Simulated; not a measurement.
# Cs2Ni2Bi6, r2SCAN: a self-consistent calculation at fixed positions

Program: an electronic-structure code (development build), plane waves with its own PAW datasets. The cell is a slab in vacuum. It was generated, and needn't be a real material.

## Input

Lengths are in Å, energies in eV and positions fractional. Keys for the starting density, mixing and convergence are left out.

```yaml
crystal:
  lattice:
    - [6.155154, 0.0, 0.0]
    - [-0.070061, -7.454413, 0.0]
    - [0.0, 0.0, 22.74691753]
  atoms:
    - { symbol: Cs, position: [0.798947, 0.568484, 0.43357898] }
    - { symbol: Cs, position: [0.285823, 0.035141, 0.51383453] }
    - { symbol: Ni, position: [0.02303, 0.595849, 0.62173647] }
    - { symbol: Ni, position: [0.512012, 0.561002, 0.626323] }
    - { symbol: Bi, position: [0.28763, 0.253347, 0.37697205] }
    - { symbol: Bi, position: [0.760818, 0.739668, 0.56684188] }
    - { symbol: Bi, position: [0.289121, 0.520568, 0.53203538] }
    - { symbol: Bi, position: [0.764232, 0.338443, 0.57389813] }
    - { symbol: Bi, position: [0.316597, 0.790319, 0.37367701] }
    - { symbol: Bi, position: [0.743135, 0.040787, 0.42852319] }
kpoints:
  mp_grid: { grid: [3, 3, 1], shift: [0.0, 0.0, 0.0] }
magnetization:
  spin_polarized: false
scf:
  occupations: { method: cold, width: 0.0455 }
  lower_state_search: "off"
hamiltonian:
  pseudopotentials: { kind: paw }
  xc: r2scan
efield:
  axis: 3
  dipole_correction: true
  amplitude: -0.061
basis:
  ecutwfc: 500
```

## Result

- Free energy: -97522.8763 eV per cell, -9752.2876 eV per atom (its zero depends on the PAW datasets)
- Energy extrapolated to zero smearing: -97522.8771 eV per cell
- Valence electrons: 144
- k-points at the start of the run: 5
- Spin: not polarised

Electrons near each atom are the smooth valence density's integral over a sphere (radii in Å: Cs 1.40, Ni 1.38, Bi 1.40). The spheres may overlap, only waves up to 11 Å⁻¹ are summed, and the values aren't ionic charges.

| Atom | Electrons |
|---|---|
| Cs 1 | 6.74 |
| Cs 2 | 6.73 |
| Ni 3 | 17.53 |
| Ni 4 | 17.53 |
| Bi 5 | 12.71 |
| Bi 6 | 13.06 |
| Bi 7 | 12.87 |
| Bi 8 | 12.88 |
| Bi 9 | 12.72 |
| Bi 10 | 12.71 |

Long-wave Fourier components of the smooth valence density, as its integral over the cell times exp(-iG·r), in electrons:

| h k l | d, Å | Re | Im |
|---|---|---|---|
| 0 0 1 | 22.747 | -118 | 10.7 |
| 0 0 2 | 11.373 | 54.1 | -18.5 |
| 0 0 3 | 7.582 | 12.7 | 21.0 |
| 0 1 0 | 7.454 | -34.5 | 17.4 |
| 0 1 1 | 7.084 | 14.2 | -44.2 |
| 0 1 -1 | 7.084 | 38.4 | 18.7 |
| 0 1 2 | 6.235 | 11.1 | 48.8 |
| 0 1 -2 | 6.235 | -24.4 | -45.3 |
| 1 0 0 | 6.155 | -9.40 | 0.46 |
| 1 0 1 | 5.941 | -8.85 | 1.19 |
| 1 0 -1 | 5.941 | 22.4 | -8.50 |
| 0 0 4 | 5.687 | -51.1 | -17.2 |
| 1 0 2 | 5.413 | 19.8 | 2.90 |
| 1 0 -2 | 5.413 | -21.8 | 16.4 |

This state isn't known to be the ground state.
